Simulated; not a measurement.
# Ba4Bi4Zn2, PBE: a self-consistent calculation at fixed positions

Program: an electronic-structure code (development build), plane waves with its own PAW datasets. The cell is strained, with displaced atoms. It was generated, and needn't be a real material.

## Input

Lengths are in Å, energies in eV and positions fractional. Keys for the starting density, mixing and convergence are left out.

```yaml
crystal:
  lattice:
    - [-0.011923, 0.02558, 7.036073]
    - [7.053703, -3.53777, 3.492856]
    - [7.099466, 3.604359, -3.516948]
  atoms:
    - { symbol: Ba, position: [0.28884, 0.097709, 0.674895] }
    - { symbol: Ba, position: [0.715133, 0.946156, 0.36564] }
    - { symbol: Ba, position: [0.161115, 0.702456, 0.028464] }
    - { symbol: Ba, position: [0.732172, 0.36082, 0.917293] }
    - { symbol: Bi, position: [0.2973, 0.814186, 0.413045] }
    - { symbol: Bi, position: [0.678904, 0.201157, 0.59033] }
    - { symbol: Bi, position: [0.28102, 0.378814, 0.883372] }
    - { symbol: Bi, position: [0.821197, 0.572498, 0.187152] }
    - { symbol: Zn, position: [0.226111, 0.494439, 0.458476] }
    - { symbol: Zn, position: [0.734139, 0.489323, 0.466212] }
kpoints:
  mp_grid: { grid: [4, 3, 3], shift: [0.5, 0.0, 0.0] }
magnetization:
  spin_polarized: false
scf:
  occupations: { method: fermi_dirac }
  lower_state_search: "off"
hamiltonian:
  pseudopotentials: { kind: paw }
  xc: pbe
basis:
  ecutwfc: 420
```

## Result

- Free energy: -80027.9843 eV per cell, -8002.7984 eV per atom (its zero depends on the PAW datasets)
- Energy extrapolated to zero smearing: -80027.9690 eV per cell
- Valence electrons: 124
- k-points at the start of the run: 18
- Spin: not polarised

Electrons near each atom are the smooth valence density's integral over a sphere (radii in Å: Ba 1.40, Bi 1.40, Zn 1.40). The spheres may overlap, only waves up to 11 Å⁻¹ are summed, and the values aren't ionic charges.

| Atom | Electrons |
|---|---|
| Ba 1 | 7.41 |
| Ba 2 | 7.38 |
| Ba 3 | 7.39 |
| Ba 4 | 7.43 |
| Bi 5 | 12.94 |
| Bi 6 | 13.14 |
| Bi 7 | 13.02 |
| Bi 8 | 13.08 |
| Zn 9 | 11.42 |
| Zn 10 | 11.23 |

Long-wave Fourier components of the smooth valence density, as its integral over the cell times exp(-iG·r), in electrons:

| h k l | d, Å | Re | Im |
|---|---|---|---|
| 0 1 1 | 7.076 | 22.2 | 6.36 |
| 0 0 1 | 6.419 | -23.0 | -4.66 |
| 0 1 0 | 6.370 | -27.6 | -5.29 |
| 1 0 -1 | 6.309 | -0.38 | 3.84 |
| 1 1 0 | 6.292 | 3.53 | 6.35 |
| 1 0 0 | 5.039 | -5.48 | -0.57 |
| 1 1 -1 | 5.003 | 1.01 | -0.03 |
| 1 1 1 | 4.113 | -19.7 | 7.96 |
| 1 0 -2 | 4.103 | -22.8 | -1.85 |
| 1 -1 -1 | 4.097 | 18.3 | -9.17 |
| 1 2 0 | 4.068 | 19.3 | 2.68 |
| 0 1 2 | 3.958 | -19.6 | -10.2 |
| 1 -1 -2 | 3.925 | 3.97 | -0.40 |
| 0 2 1 | 3.924 | -14.0 | -8.94 |

This state isn't known to be the ground state.
